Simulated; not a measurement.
# Ru4K2O6, PBE: a self-consistent calculation at fixed positions

Program: an electronic-structure code (development build), plane waves with its own PAW datasets. The cell is a known structure type with other elements put in, then strained and with its atoms displaced. It was generated, and needn't be a real material.

## Input

Lengths are in Å, energies in eV and positions fractional. Keys for the starting density, mixing and convergence are left out.

```yaml
crystal:
  lattice:
    - [3.157388, 5.554492, -0.090137]
    - [-2.825359, 5.362795, -0.014594]
    - [-3.013892, 1.661378, 6.314135]
  atoms:
    - { symbol: Ru, position: [0.014294, 0.509319, 0.991734] }
    - { symbol: Ru, position: [0.495539, 0.008257, 0.987553] }
    - { symbol: Ru, position: [0.475076, 0.515817, 0.975794] }
    - { symbol: Ru, position: [0.011626, 0.001974, 0.014824] }
    - { symbol: K, position: [0.168847, 0.678651, 0.515233] }
    - { symbol: K, position: [0.815423, 0.357473, 0.510066] }
    - { symbol: O, position: [0.13356, 0.741382, 0.854599] }
    - { symbol: O, position: [0.108742, 0.29077, 0.837428] }
    - { symbol: O, position: [0.621728, 0.25656, 0.851712] }
    - { symbol: O, position: [0.897772, 0.217123, 0.172818] }
    - { symbol: O, position: [0.400874, 0.731114, 0.12247] }
    - { symbol: O, position: [0.878933, 0.722852, 0.166376] }
kpoints:
  mp_grid: { grid: [4, 4, 3], shift: [0.5, 0.0, 0.0] }
magnetization:
  spin_polarized: false
scf:
  occupations: { method: fermi_dirac }
  lower_state_search: "off"
hamiltonian:
  pseudopotentials: { kind: paw }
  xc: pbe
basis:
  ecutwfc: 420
```

## Result

- Free energy: -29988.5223 eV per cell, -2499.0435 eV per atom (its zero depends on the PAW datasets)
- Energy extrapolated to zero smearing: -29988.3033 eV per cell
- Valence electrons: 118
- k-points at the start of the run: 24
- Spin: not polarised

Electrons near each atom are the smooth valence density's integral over a sphere (radii in Å: Ru 1.40, K 1.40, O 0.95). The spheres may overlap, only waves up to 11 Å⁻¹ are summed, and the values aren't ionic charges.

| Atom | Electrons |
|---|---|
| Ru 1 | 15.46 |
| Ru 2 | 15.36 |
| Ru 3 | 15.94 |
| Ru 4 | 15.51 |
| K 5 | 7.88 |
| K 6 | 7.85 |
| O 7 | 5.86 |
| O 8 | 5.72 |
| O 9 | 5.74 |
| O 10 | 5.64 |
| O 11 | 5.78 |
| O 12 | 5.63 |

Long-wave Fourier components of the smooth valence density, as its integral over the cell times exp(-iG·r), in electrons:

| h k l | d, Å | Re | Im |
|---|---|---|---|
| 0 0 1 | 6.292 | 60.0 | 3.80 |
| 1 1 0 | 5.262 | 14.1 | 1.48 |
| 1 0 0 | 5.133 | 14.1 | -4.06 |
| 0 1 1 | 4.944 | 13.7 | -2.95 |
| 1 0 -1 | 4.737 | -10.4 | -1.69 |
| 1 1 1 | 4.682 | -9.31 | 2.00 |
| 0 1 0 | 4.468 | -9.20 | 2.04 |
| 1 1 -1 | 3.600 | 4.13 | 2.26 |
| 1 0 1 | 3.495 | 4.05 | -8.13 |
| 0 1 2 | 3.486 | 3.82 | -0.44 |
| 2 1 0 | 3.193 | 2.11 | -1.47 |
| 0 0 2 | 3.146 | 39.3 | 2.60 |
| 1 0 -2 | 3.136 | -5.40 | 0.14 |
| 1 1 2 | 3.077 | -2.49 | -1.22 |

This state isn't known to be the ground state.
